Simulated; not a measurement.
# Gd2Tl6, r2SCAN +U: a self-consistent calculation at fixed positions

Program: an electronic-structure code (development build), plane waves with its own PAW datasets. The cell matches entry 1523857 of the Crystallography Open Database, at 1.037 times its volume per atom.

## Input

Lengths are in Å, energies in eV and positions fractional. Keys for the starting density, mixing and convergence are left out.

```yaml
crystal:
  lattice:
    - [4.74700997, 4.74700997, 0.0]
    - [4.74700997, -4.74700997, 0.0]
    - [0.0, 0.0, 4.74700997]
  atoms:
    - { symbol: Gd, position: [0.0, 0.0, 0.0] }
    - { symbol: Gd, position: [0.5, 0.5, 0.0] }
    - { symbol: Tl, position: [0.25, 0.75, 0.5] }
    - { symbol: Tl, position: [0.75, 0.25, 0.5] }
    - { symbol: Tl, position: [0.25, 0.25, 0.5] }
    - { symbol: Tl, position: [0.75, 0.75, 0.5] }
    - { symbol: Tl, position: [0.0, 0.5, 0.0] }
    - { symbol: Tl, position: [0.5, 0.0, 0.0] }
kpoints:
  mp_grid: { grid: [3, 3, 4], shift: [0.5, 0.5, 0.5] }
magnetization:
  spin_polarized: true
scf:
  occupations: { method: fermi_dirac, width: 0.0248 }
hamiltonian:
  pseudopotentials: { kind: paw }
  xc: r2scan
  hubbard:
    projectors: all-electron-ortho-atomic
    sites: [{ species: Gd, l: f, u_eff: 3.59 }]
basis:
  ecutwfc: 500
```

## Result

- Free energy: -87446.3213 eV per cell, -10930.7902 eV per atom (its zero depends on the PAW datasets)
- Energy extrapolated to zero smearing: -87446.3165 eV per cell
- Valence electrons: 114
- k-points at the start of the run: 18 (the crystal's symmetry wasn't imposed)
- Spin: collinear
- Total spin moment of the cell: about 0.0 μB

Electrons near each atom are the smooth valence density's integral over a sphere (radii in Å: Gd 1.40, Tl 1.40). The spheres may overlap, only waves up to 11 Å⁻¹ are summed, and the values aren't ionic charges. The spin moments are the program's own, from other spheres that don't overlap.

| Atom | Electrons | Spin moment, μB |
|---|---|---|
| Gd 1 | 15.63 | -7.29 |
| Gd 2 | 15.63 | 7.29 |
| Tl 3 | 11.35 | 0.00 |
| Tl 4 | 11.35 | 0.00 |
| Tl 5 | 11.35 | 0.00 |
| Tl 6 | 11.35 | 0.00 |
| Tl 7 | 11.35 | 0.00 |
| Tl 8 | 11.35 | 0.00 |

Long-wave Fourier components of the smooth valence density, as its integral over the cell times exp(-iG·r), in electrons:

| h k l | d, Å | Re | Im |
|---|---|---|---|
| 1 -1 0 | 4.747 | 8.12 | 0.00 |
| 0 0 1 | 4.747 | 8.07 | 0.00 |
| 1 1 0 | 4.747 | 8.12 | 0.00 |
| 0 2 0 | 3.357 | 6.93 | 0.00 |
| 1 -1 1 | 3.357 | 6.92 | 0.00 |
| 1 -1 -1 | 3.357 | 6.92 | 0.00 |
| 1 1 1 | 3.357 | 6.92 | 0.00 |
| 1 1 -1 | 3.357 | 6.92 | 0.00 |
| 2 0 0 | 3.357 | 6.93 | 0.00 |
| 0 2 1 | 2.741 | 56.3 | 0.00 |
| 0 2 -1 | 2.741 | 56.3 | 0.00 |
| 2 0 1 | 2.741 | 56.3 | 0.00 |
| 2 0 -1 | 2.741 | 56.3 | 0.00 |
| 2 -2 0 | 2.373 | 46.9 | 0.00 |

This state isn't known to be the ground state.
